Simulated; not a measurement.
# Fe2BaP2C, r2SCAN: a self-consistent calculation at fixed positions

Program: an electronic-structure code (development build), plane waves with its own PAW datasets. The cell is a crystal's, with a point defect. It was generated, and needn't be a real material.

## Input

Lengths are in Å, energies in eV and positions fractional. Keys for the starting density, mixing and convergence are left out.

```yaml
crystal:
  lattice:
    - [-0.080982, 3.79207, -0.029719]
    - [3.874268, -0.080982, -0.115223]
    - [2.08331, 1.903691, -6.071144]
  atoms:
    - { symbol: Fe, position: [0.763164, 0.255821, 0.498359] }
    - { symbol: Fe, position: [0.260757, 0.738877, 0.506496] }
    - { symbol: Ba, position: [0.019699, 0.987803, 0.003435] }
    - { symbol: P, position: [0.364923, 0.344888, 0.309202] }
    - { symbol: P, position: [0.641842, 0.64941, 0.70357] }
    - { symbol: C, position: [0.860086, 0.866929, 0.407754] }
kpoints:
  mp_grid: { grid: [5, 5, 3], shift: [0.0, 0.0, 0.0] }
magnetization:
  spin_polarized: false
scf:
  occupations: { method: fermi_dirac, width: 0.07 }
  lower_state_search: "off"
hamiltonian:
  pseudopotentials: { kind: paw }
  xc: r2scan
basis:
  ecutwfc: 500
```

## Result

- Free energy: -16706.0928 eV per cell, -2784.3488 eV per atom (its zero depends on the PAW datasets)
- Energy extrapolated to zero smearing: -16706.0466 eV per cell
- Valence electrons: 56
- k-points at the start of the run: 38
- Spin: not polarised

Electrons near each atom are the smooth valence density's integral over a sphere (radii in Å: Fe 1.40, Ba 1.40, P 1.39, C 1.06). The spheres may overlap, only waves up to 11 Å⁻¹ are summed, and the values aren't ionic charges.

| Atom | Electrons |
|---|---|
| Fe 1 | 16.86 |
| Fe 2 | 16.85 |
| Ba 3 | 7.50 |
| P 4 | 5.06 |
| P 5 | 5.49 |
| C 6 | 4.25 |

Long-wave Fourier components of the smooth valence density, as its integral over the cell times exp(-iG·r), in electrons:

| h k l | d, Å | Re | Im |
|---|---|---|---|
| 0 0 1 | 5.990 | -27.3 | -1.54 |
| 0 1 1 | 3.747 | 2.04 | -2.46 |
| 1 0 1 | 3.631 | 2.18 | -3.32 |
| 0 1 0 | 3.615 | 2.21 | 2.34 |
| 1 0 0 | 3.594 | 3.28 | 1.60 |
| 0 0 2 | 2.995 | 24.1 | 1.59 |
| 0 1 2 | 2.867 | 5.16 | 1.91 |
| 1 0 2 | 2.773 | 3.72 | 1.23 |
| 1 -1 0 | 2.766 | -13.8 | 1.42 |
| 1 0 -1 | 2.724 | 2.59 | -0.72 |
| 0 1 -1 | 2.696 | 4.92 | 0.02 |
| 1 1 1 | 2.650 | -14.6 | -0.33 |
| 1 -1 -1 | 2.541 | 20.8 | -1.04 |
| 1 -1 1 | 2.482 | 20.0 | -3.69 |

This state isn't known to be the ground state.
